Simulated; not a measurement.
# Dy2In2Te4, PBE: a self-consistent calculation at fixed positions

Program: an electronic-structure code (development build), plane waves with its own PAW datasets. The cell is a known structure type with other elements put in, at an estimated volume. It was generated, and needn't be a real material.

## Input

Lengths are in Å, energies in eV and positions fractional. Keys for the starting density, mixing and convergence are left out.

```yaml
crystal:
  lattice:
    - [-4.23224423, 4.23224423, 3.59922829]
    - [4.23224423, -4.23224423, 3.59922829]
    - [4.23224423, 4.23224423, -3.59922829]
  atoms:
    - { symbol: Dy, position: [0.25, 0.25, 0.0], spin: 5.0 }
    - { symbol: Dy, position: [0.75, 0.75, 0.0], spin: -5.0 }
    - { symbol: In, position: [0.75, 0.25, 0.5] }
    - { symbol: In, position: [0.25, 0.75, 0.5] }
    - { symbol: Te, position: [0.17544, 0.32456, 0.5] }
    - { symbol: Te, position: [0.32456, 0.82456, 0.14912] }
    - { symbol: Te, position: [0.82456, 0.67544, 0.5] }
    - { symbol: Te, position: [0.67544, 0.17544, 0.85088] }
kpoints:
  mp_grid: { grid: [4, 4, 3], shift: [0.0, 0.0, 0.5] }
magnetization:
  spin_polarized: true
scf:
  occupations: { method: gaussian, width: 0.1205 }
hamiltonian:
  pseudopotentials: { kind: paw }
  xc: pbe
basis:
  ecutwfc: 420
```

## Result

- Free energy: -60330.3394 eV per cell, -7541.2924 eV per atom (its zero depends on the PAW datasets)
- Energy extrapolated to zero smearing: -60330.3038 eV per cell
- Valence electrons: 130
- k-points at the start of the run: 17
- Spin: collinear
- Total spin moment of the cell: about 0.0 μB

Electrons near each atom are the smooth valence density's integral over a sphere (radii in Å: Dy 1.40, In 1.40, Te 1.40). The spheres may overlap, only waves up to 11 Å⁻¹ are summed, and the values aren't ionic charges. The spin moments are the program's own, from other spheres that don't overlap.

| Atom | Electrons | Spin moment, μB |
|---|---|---|
| Dy 1 | 17.74 | 4.36 |
| Dy 2 | 17.74 | -4.36 |
| In 3 | 11.60 | 0.00 |
| In 4 | 11.60 | 0.00 |
| Te 5 | 14.16 | 0.00 |
| Te 6 | 14.16 | 0.00 |
| Te 7 | 14.16 | 0.00 |
| Te 8 | 14.16 | 0.00 |

Long-wave Fourier components of the smooth valence density, as its integral over the cell times exp(-iG·r), in electrons:

| h k l | d, Å | Re | Im |
|---|---|---|---|
| 0 0 1 | 5.985 | 1.25 | 0.00 |
| 1 -1 0 | 5.985 | 1.25 | 0.00 |
| 1 -1 1 | 4.232 | 21.4 | 0.00 |
| 1 -1 -1 | 4.232 | 21.4 | 0.00 |
| 1 1 -1 | 3.599 | -1.96 | 0.00 |
| 0 1 1 | 3.350 | 29.6 | 0.00 |
| 0 1 -2 | 3.350 | -29.6 | 0.00 |
| 1 0 1 | 3.350 | -29.6 | 0.00 |
| 1 0 -2 | 3.350 | 29.6 | 0.00 |
| 1 -2 0 | 3.350 | -29.6 | 0.00 |
| 1 -2 1 | 3.350 | 29.6 | 0.00 |
| 2 -1 0 | 3.350 | 29.6 | 0.00 |
| 2 -1 -1 | 3.350 | -29.6 | 0.00 |
| 0 2 -1 | 3.084 | -18.0 | 0.00 |

This state isn't known to be the ground state. An open f shell has many self-consistent states, and a run often ends in a higher one.
